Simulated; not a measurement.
# Li, PBE: a self-consistent calculation at fixed positions

Program: an electronic-structure code (development build), plane waves with its own PAW datasets. The system is an isolated atom, molecule or cluster in a periodic box.

## Input

Lengths are in Å, energies in eV and positions fractional. Keys for the starting density, mixing and convergence are left out.

```yaml
crystal:
  lattice:
    - [9.760884, 0.0, 0.0]
    - [0.0, 10.28806, 0.0]
    - [0.0, 0.0, 10.303194]
  atoms:
    - { symbol: Li, position: [0.410029, 0.883064, 0.64015] }
kpoints:
  mp_grid: { grid: [1, 1, 1], shift: [0.0, 0.0, 0.0] }
magnetization:
  spin_polarized: false
scf:
  occupations: { method: fermi_dirac }
  lower_state_search: "off"
hamiltonian:
  pseudopotentials: { kind: paw }
  xc: pbe
basis:
  ecutwfc: 420
```

## Result

- Free energy: -202.9506 eV per cell, -202.9506 eV per atom (its zero depends on the PAW datasets)
- Energy extrapolated to zero smearing: -202.8813 eV per cell
- Valence electrons: 3
- k-points at the start of the run: 1
- Spin: not polarised

Electrons near each atom are the smooth valence density's integral over a sphere (radii in Å: Li 1.40). The spheres may overlap, only waves up to 11 Å⁻¹ are summed, and the values aren't ionic charges.

| Atom | Electrons |
|---|---|
| Li 1 | 2.20 |

Long-wave Fourier components of the smooth valence density, as its integral over the cell times exp(-iG·r), in electrons:

| h k l | d, Å | Re | Im |
|---|---|---|---|
| 0 0 1 | 10.303 | -1.72 | 2.08 |
| 0 1 0 | 10.288 | 2.00 | 1.81 |
| 1 0 0 | 9.761 | -2.25 | -1.43 |
| 0 1 1 | 7.280 | -2.46 | 0.36 |
| 0 1 -1 | 7.280 | 0.11 | -2.48 |
| 1 0 1 | 7.086 | 2.34 | -0.76 |
| 1 0 -1 | 7.086 | 0.31 | 2.44 |
| 1 1 0 | 7.081 | -0.66 | -2.37 |
| 1 -1 0 | 7.081 | -2.43 | 0.41 |
| 1 1 1 | 5.836 | 2.11 | 0.94 |
| 1 1 -1 | 5.836 | -1.32 | 1.89 |
| 1 -1 1 | 5.836 | 1.15 | -2.00 |
| 1 -1 -1 | 5.836 | 1.75 | 1.51 |
| 0 0 2 | 5.152 | -0.42 | -2.17 |

This state isn't known to be the ground state.
